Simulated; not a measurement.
# Cl4Se4Nb2, PBEsol +U: a self-consistent calculation at fixed positions

Program: an electronic-structure code (development build), plane waves with its own PAW datasets. The cell is strained, with displaced atoms. It was generated, and needn't be a real material.

## Input

Lengths are in Å, energies in eV and positions fractional. Keys for the starting density, mixing and convergence are left out.

```yaml
crystal:
  lattice:
    - [6.64886, -0.165894, -0.178347]
    - [-3.469282, 5.613563, 0.133667]
    - [-2.997767, 1.849046, 6.723812]
  atoms:
    - { symbol: Cl, position: [0.579851, 0.347451, 0.236013] }
    - { symbol: Cl, position: [0.449881, 0.653873, 0.789414] }
    - { symbol: Se, position: [0.893707, 0.070847, 0.663592] }
    - { symbol: Se, position: [0.082577, 0.910497, 0.31335] }
    - { symbol: Cl, position: [0.145802, 0.486019, 0.235374] }
    - { symbol: Cl, position: [0.856456, 0.510704, 0.769387] }
    - { symbol: Se, position: [0.257582, 0.056575, 0.865229] }
    - { symbol: Se, position: [0.695912, 0.936905, 0.117783] }
    - { symbol: Nb, position: [0.143973, 0.268841, 0.984736] }
    - { symbol: Nb, position: [0.869514, 0.711897, 0.029496] }
kpoints:
  mp_grid: { grid: [4, 4, 3], shift: [0.0, 0.0, 0.5] }
magnetization:
  spin_polarized: true
scf:
  occupations: { method: fermi_dirac, width: 0.0921 }
hamiltonian:
  pseudopotentials: { kind: paw }
  xc: pbesol
  hubbard:
    projectors: all-electron-atomic
    sites: [{ species: Nb, l: d, u_eff: 1.46 }]
basis:
  ecutwfc: 420
```

## Result

- Free energy: -34935.8524 eV per cell, -3493.5852 eV per atom (its zero depends on the PAW datasets)
- Energy extrapolated to zero smearing: -34935.8488 eV per cell
- Valence electrons: 118
- k-points at the start of the run: 26
- Spin: collinear, with every site's spin moment under 0.01 μB

Electrons near each atom are the smooth valence density's integral over a sphere (radii in Å: Cl 1.28, Se 1.40, Nb 1.40). The spheres may overlap, only waves up to 11 Å⁻¹ are summed, and the values aren't ionic charges.

| Atom | Electrons |
|---|---|
| Cl 1 | 6.24 |
| Cl 2 | 6.26 |
| Se 3 | 15.02 |
| Se 4 | 15.09 |
| Cl 5 | 6.18 |
| Cl 6 | 6.17 |
| Se 7 | 15.17 |
| Se 8 | 14.93 |
| Nb 9 | 11.29 |
| Nb 10 | 11.35 |

Long-wave Fourier components of the smooth valence density, as its integral over the cell times exp(-iG·r), in electrons:

| h k l | d, Å | Re | Im |
|---|---|---|---|
| 0 0 1 | 6.628 | 32.4 | -1.01 |
| 1 -1 -1 | 5.549 | 16.8 | -3.03 |
| 1 0 0 | 5.394 | 27.8 | 1.33 |
| 0 1 0 | 5.329 | 28.8 | 1.67 |
| 1 -1 0 | 5.089 | 26.2 | -0.56 |
| 0 1 1 | 4.822 | 13.4 | 2.73 |
| 1 0 -1 | 4.811 | -5.25 | -1.87 |
| 1 0 1 | 3.752 | 0.60 | -1.67 |
| 1 -1 -2 | 3.730 | -29.8 | 2.57 |
| 0 1 -1 | 3.702 | -9.42 | -0.07 |
| 1 -1 1 | 3.328 | 2.48 | 1.25 |
| 2 -1 -1 | 3.321 | 6.18 | -3.80 |
| 0 0 2 | 3.314 | -14.7 | -1.86 |
| 1 -2 -1 | 3.294 | 6.36 | -1.31 |

This state isn't known to be the ground state.
